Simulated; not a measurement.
# BaTiO3, PBE0: a self-consistent calculation at fixed positions

Program: an electronic-structure code (development build), plane waves with its own PAW datasets. The cell matches entry 4124842 of the Crystallography Open Database, at 0.969 times its volume per atom.

## Input

Lengths are in Å, energies in eV and positions fractional. Keys for the starting density, mixing and convergence are left out.

```yaml
crystal:
  lattice:
    - [3.991346, 0.0, 0.0]
    - [0.0, 3.991346, 0.0]
    - [0.0, 0.0, 3.991346]
  atoms:
    - { symbol: Ba, position: [0.0, 0.0, 0.0] }
    - { symbol: Ti, position: [0.5, 0.5, 0.5] }
    - { symbol: O, position: [0.5, 0.5, 0.0] }
    - { symbol: O, position: [0.0, 0.5, 0.5] }
    - { symbol: O, position: [0.5, 0.0, 0.5] }
kpoints:
  mp_grid: { grid: [3, 3, 3], shift: [0, 0, 0] }
magnetization:
  spin_polarized: false
scf:
  occupations: { method: fermi_dirac }
hamiltonian:
  pseudopotentials: { kind: paw }
  xc: pbe0
basis:
  ecutwfc: 420
```

## Result

The hybrid ran on the mesh above. Its free energy and density were then corrected to a 5×5×5 mesh, by adding the change that a PBE run showed between the two meshes.

- Free energy: -10162.9487 eV per cell, -2032.5897 eV per atom (its zero depends on the PAW datasets)
- Valence electrons: 40
- k-points at the start of the run: 4
- Spin: not polarised

Electrons near each atom are the smooth valence density's integral over a sphere (radii in Å: Ba 1.40, Ti 1.40, O 0.95). The spheres may overlap, only waves up to 11 Å⁻¹ are summed, and the values aren't ionic charges.

| Atom | Electrons |
|---|---|
| Ba 1 | 7.43 |
| Ti 2 | 11.63 |
| O 3 | 5.75 |
| O 4 | 5.75 |
| O 5 | 5.75 |

Long-wave Fourier components of the smooth valence density, as its integral over the cell times exp(-iG·r), in electrons:

| h k l | d, Å | Re | Im |
|---|---|---|---|
| 0 0 1 | 3.991 | -8.47 | 0.00 |
| 0 1 0 | 3.991 | -8.47 | 0.00 |
| 1 0 0 | 3.991 | -8.47 | 0.00 |
| 0 1 1 | 2.822 | 5.40 | 0.00 |
| 0 1 -1 | 2.822 | 5.40 | 0.00 |
| 1 0 1 | 2.822 | 5.40 | 0.00 |
| 1 0 -1 | 2.822 | 5.40 | 0.00 |
| 1 1 0 | 2.822 | 5.40 | 0.00 |
| 1 -1 0 | 2.822 | 5.40 | 0.00 |
| 1 1 1 | 2.304 | 7.13 | 0.00 |
| 1 1 -1 | 2.304 | 7.13 | 0.00 |
| 1 -1 1 | 2.304 | 7.13 | 0.00 |
| 1 -1 -1 | 2.304 | 7.13 | 0.00 |
| 0 0 2 | 1.996 | 14.7 | 0.00 |

This state isn't known to be the ground state.
